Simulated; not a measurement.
# S2Er2F2, PBEsol with spin-orbit coupling: a self-consistent calculation at fixed positions

Program: an electronic-structure code (development build), plane waves with its own PAW datasets. The cell is a known structure type with other elements put in, at an estimated volume. It was generated, and needn't be a real material.

## Input

Lengths are in Å, energies in eV and positions fractional. Keys for the starting density, mixing and convergence are left out.

```yaml
crystal:
  lattice:
    - [3.980605, 0.0, 0.0]
    - [-1.990303, 3.447311, 0.0]
    - [-1.990303, 1.149104, 8.222074]
  atoms:
    - { symbol: S, position: [0.3911, 0.6089, 0.1733] }
    - { symbol: S, position: [0.6089, 0.3911, 0.8267] }
    - { symbol: Er, position: [0.5, 0.5, 0.5], spin: 3, spin_axis: [-0.23313, 0.1346, 0.96308] }
    - { symbol: F, position: [0.1673, 0.8327, 0.5019] }
    - { symbol: F, position: [0.8327, 0.1673, 0.4981] }
    - { symbol: Er, position: [0.0, 0.0, 0.0], spin: 3, spin_axis: [-0.23313, 0.1346, 0.96308] }
kpoints:
  mp_grid: { grid: [5, 5, 3], shift: [0.5, 0.5, 0.0] }
magnetization:
  noncollinear: true
  spin_orbit: true
scf:
  occupations: { method: fermi_dirac }
hamiltonian:
  pseudopotentials: { kind: paw_fr }
  xc: pbesol
basis:
  ecutwfc: 420
```

## Result

- Free energy: -27356.5423 eV per cell, -4559.4237 eV per atom (its zero depends on the PAW datasets)
- Energy extrapolated to zero smearing: -27356.4651 eV per cell
- Valence electrons: 70
- k-points at the start of the run: 38
- Spin: spinor wavefunctions
- Total spin moment of the cell: about (-3.2, 1.9, 2.5) μB

Electrons near each atom are the smooth valence density's integral over a sphere (radii in Å: S 1.32, Er 1.40, F 0.96). The spheres may overlap, only waves up to 11 Å⁻¹ are summed, and the values aren't ionic charges. The spin moments are the program's own, under a smooth weight round each atom that overlaps its neighbours', so an atom can show some of a neighbour's spin and they needn't add up to the total.

| Atom | Electrons | Spin moment (x, y, z), μB |
|---|---|---|
| S 1 | 5.41 | -0.03, 0.02, 0.05 |
| S 2 | 5.41 | -0.03, 0.02, 0.05 |
| Er 3 | 19.89 | -2.15, 1.25, 0.04 |
| F 4 | 6.74 | -0.06, 0.04, 0.00 |
| F 5 | 6.74 | -0.06, 0.04, 0.00 |
| Er 6 | 19.89 | -0.88, 0.48, 2.22 |

Long-wave Fourier components of the smooth valence density, as its integral over the cell times exp(-iG·r), in electrons:

| h k l | d, Å | Re | Im |
|---|---|---|---|
| 0 0 1 | 8.222 | -8.54 | 0.00 |
| 0 0 2 | 4.111 | 41.8 | 0.00 |
| 0 1 0 | 3.414 | 0.76 | 0.00 |
| 1 -1 -1 | 3.414 | 0.77 | 0.00 |
| 1 0 0 | 3.414 | 0.76 | 0.00 |
| 0 1 1 | 3.320 | 26.0 | 0.00 |
| 1 -1 0 | 3.320 | 26.0 | 0.00 |
| 1 0 -1 | 3.320 | 26.0 | 0.00 |
| 0 1 -1 | 3.009 | 18.6 | 0.00 |
| 1 -1 -2 | 3.009 | 18.6 | 0.00 |
| 1 0 1 | 3.009 | 18.6 | 0.00 |
| 0 1 2 | 2.826 | 10.1 | 0.00 |
| 1 -1 1 | 2.826 | 10.1 | 0.00 |
| 1 0 -2 | 2.826 | 10.1 | 0.00 |

This state isn't known to be the ground state. An open f shell has many self-consistent states, and a run often ends in a higher one.
